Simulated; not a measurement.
# Au2Sm2, PBE: a self-consistent calculation at fixed positions

Program: an electronic-structure code (development build), plane waves with its own PAW datasets. The cell matches entry 1510300 of the Crystallography Open Database, at 1.046 times its volume per atom.

## Input

Lengths are in Å, energies in eV and positions fractional. Keys for the starting density, mixing and convergence are left out.

```yaml
crystal:
  lattice:
    - [3.67602526, 3.67602526, 0.0]
    - [3.67602526, -3.67602526, 0.0]
    - [0.0, 0.0, 3.67602526]
  atoms:
    - { symbol: Au, position: [0.0, 0.0, 0.0] }
    - { symbol: Au, position: [0.5, 0.5, 0.0] }
    - { symbol: Sm, position: [0.0, 0.5, 0.5] }
    - { symbol: Sm, position: [0.5, 0.0, 0.5] }
kpoints:
  mp_grid: { grid: [4, 4, 5], shift: [0.5, 0.5, 0.0] }
magnetization:
  spin_polarized: true
scf:
  occupations: { method: fermi_dirac }
hamiltonian:
  pseudopotentials: { kind: paw }
  xc: pbe
basis:
  ecutwfc: 420
```

## Result

- Free energy: -42791.0598 eV per cell, -10697.7649 eV per atom (its zero depends on the PAW datasets)
- Energy extrapolated to zero smearing: -42790.8197 eV per cell
- Valence electrons: 70
- k-points at the start of the run: 9
- Spin: collinear
- Total spin moment of the cell: about 12.1 μB

Electrons near each atom are the smooth valence density's integral over a sphere (radii in Å: Au 1.40, Sm 1.40). The spheres may overlap, only waves up to 11 Å⁻¹ are summed, and the values aren't ionic charges. The spin moments are the program's own, from other spheres that don't overlap.

| Atom | Electrons | Spin moment, μB |
|---|---|---|
| Au 1 | 17.87 | 0.05 |
| Au 2 | 17.87 | 0.05 |
| Sm 3 | 13.76 | 5.70 |
| Sm 4 | 13.76 | 5.70 |

Long-wave Fourier components of the smooth valence density, as its integral over the cell times exp(-iG·r), in electrons:

| h k l | d, Å | Re | Im |
|---|---|---|---|
| 0 0 1 | 3.676 | 6.67 | 0.00 |
| 1 1 0 | 3.676 | 6.69 | 0.00 |
| 1 -1 0 | 3.676 | 6.69 | 0.00 |
| 0 2 0 | 2.599 | 35.3 | 0.00 |
| 1 1 1 | 2.599 | 35.3 | 0.00 |
| 1 1 -1 | 2.599 | 35.3 | 0.00 |
| 1 -1 1 | 2.599 | 35.3 | 0.00 |
| 1 -1 -1 | 2.599 | 35.3 | 0.00 |
| 2 0 0 | 2.599 | 35.3 | 0.00 |
| 0 2 1 | 2.122 | 3.78 | 0.00 |
| 0 2 -1 | 2.122 | 3.78 | 0.00 |
| 2 0 1 | 2.122 | 3.78 | 0.00 |
| 2 0 -1 | 2.122 | 3.78 | 0.00 |
| 0 0 2 | 1.838 | 20.8 | 0.00 |

This state isn't known to be the ground state. An open f shell has many self-consistent states, and a run often ends in a higher one.
